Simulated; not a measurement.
# Se4Si2, r2SCAN: a self-consistent calculation at fixed positions

Program: an electronic-structure code (development build), plane waves with its own PAW datasets. The cell is a known structure type with other elements put in, then strained and with its atoms displaced. It was generated, and needn't be a real material.

## Input

Lengths are in Å, energies in eV and positions fractional. Keys for the starting density, mixing and convergence are left out.

```yaml
crystal:
  lattice:
    - [0.037627, 5.946912, -0.000504]
    - [5.866126, 0.037627, 0.000145]
    - [2.95176, 2.992675, -4.697039]
  atoms:
    - { symbol: Se, position: [0.385175, 0.366536, 0.750158] }
    - { symbol: Se, position: [0.641786, 0.112624, 0.22624] }
    - { symbol: Se, position: [0.859375, 0.913359, 0.742838] }
    - { symbol: Se, position: [0.07946, 0.65115, 0.226064] }
    - { symbol: Si, position: [0.997886, 0.985863, 0.003317] }
    - { symbol: Si, position: [0.726562, 0.25494, 0.505177] }
kpoints:
  mp_grid: { grid: [4, 4, 4], shift: [0.5, 0.5, 0.5] }
magnetization:
  spin_polarized: false
scf:
  occupations: { method: cold, width: 0.1734 }
  lower_state_search: "off"
hamiltonian:
  pseudopotentials: { kind: paw }
  xc: r2scan
basis:
  ecutwfc: 500
```

## Result

- Free energy: -23192.7210 eV per cell, -3865.4535 eV per atom (its zero depends on the PAW datasets)
- Energy extrapolated to zero smearing: -23192.7210 eV per cell
- Valence electrons: 72
- k-points at the start of the run: 32
- Spin: not polarised

Electrons near each atom are the smooth valence density's integral over a sphere (radii in Å: Se 1.40, Si 1.40). The spheres may overlap, only waves up to 11 Å⁻¹ are summed, and the values aren't ionic charges.

| Atom | Electrons |
|---|---|
| Se 1 | 15.12 |
| Se 2 | 15.06 |
| Se 3 | 15.13 |
| Se 4 | 15.33 |
| Si 5 | 3.87 |
| Si 6 | 3.51 |

Long-wave Fourier components of the smooth valence density, as the integral over the cell of the density times exp(-iG·r), in electrons:

| h k l | d, Å | Re | Im |
|---|---|---|---|
| 1 0 1 | 5.025 | 5.25 | -7.16 |
| 1 0 0 | 5.024 | 3.79 | 8.00 |
| 0 1 0 | 4.976 | 7.25 | -2.93 |
| 0 1 1 | 4.975 | 7.60 | 2.57 |
| 0 0 1 | 4.697 | 3.43 | 0.29 |
| 1 1 1 | 4.203 | -0.49 | 6.43 |
| 1 -1 0 | 4.150 | 0.72 | -0.97 |
| 1 1 2 | 3.132 | 9.14 | -43.3 |
| 1 1 0 | 3.132 | 2.94 | 44.9 |
| 1 -1 1 | 3.110 | -6.71 | 41.7 |
| 1 -1 -1 | 3.110 | 3.65 | -42.7 |
| 2 0 1 | 2.973 | -38.3 | -7.41 |
| 0 2 1 | 2.933 | -39.4 | 2.15 |
| 1 0 2 | 2.771 | 0.95 | -4.92 |

This state isn't known to be the ground state.
